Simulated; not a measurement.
# Y, PBE: a self-consistent calculation at fixed positions

Program: an electronic-structure code (development build), plane waves with its own PAW datasets. The system is an isolated atom, molecule or cluster in a periodic box.

## Input

Lengths are in Å, energies in eV and positions fractional. Keys for the starting density, mixing and convergence are left out.

```yaml
crystal:
  lattice:
    - [7.854953, 0.0, 0.0]
    - [0.0, 8.997173, 0.0]
    - [0.0, 0.0, 8.849655]
  atoms:
    - { symbol: "Y", position: [0.806502, 0.981497, 0.022817] }
kpoints:
  mp_grid: { grid: [1, 1, 1], shift: [0.0, 0.0, 0.0] }
magnetization:
  spin_polarized: false
scf:
  occupations: { method: fermi_dirac }
  lower_state_search: "off"
hamiltonian:
  pseudopotentials: { kind: paw }
  xc: pbe
basis:
  ecutwfc: 420
```

## Result

- Free energy: -3844.5680 eV per cell, -3844.5680 eV per atom (its zero depends on the PAW datasets)
- Energy extrapolated to zero smearing: -3844.4107 eV per cell
- Valence electrons: 11
- k-points at the start of the run: 1
- Spin: not polarised

Electrons near each atom are the smooth valence density's integral over a sphere (radii in Å: Y 1.40). The spheres may overlap, only waves up to 11 Å⁻¹ are summed, and the values aren't ionic charges.

| Atom | Electrons |
|---|---|
| Y 1 | 8.67 |

Long-wave Fourier components of the smooth valence density, as its integral over the cell times exp(-iG·r), in electrons:

| h k l | d, Å | Re | Im |
|---|---|---|---|
| 0 1 0 | 8.997 | 9.66 | 1.13 |
| 0 0 1 | 8.850 | 9.59 | -1.38 |
| 1 0 0 | 7.855 | 3.25 | 8.77 |
| 0 1 1 | 6.309 | 8.72 | -0.24 |
| 0 1 -1 | 6.309 | 8.43 | 2.24 |
| 1 1 0 | 5.917 | 2.00 | 8.21 |
| 1 -1 0 | 5.917 | 3.84 | 7.54 |
| 1 0 1 | 5.875 | 4.03 | 7.40 |
| 1 0 -1 | 5.875 | 1.77 | 8.24 |
| 1 1 1 | 4.919 | 2.87 | 7.15 |
| 1 1 -1 | 4.919 | 0.73 | 7.67 |
| 1 -1 1 | 4.919 | 4.44 | 6.30 |
| 1 -1 -1 | 4.919 | 2.48 | 7.30 |
| 0 2 0 | 4.499 | 7.17 | 1.70 |

This state isn't known to be the ground state.
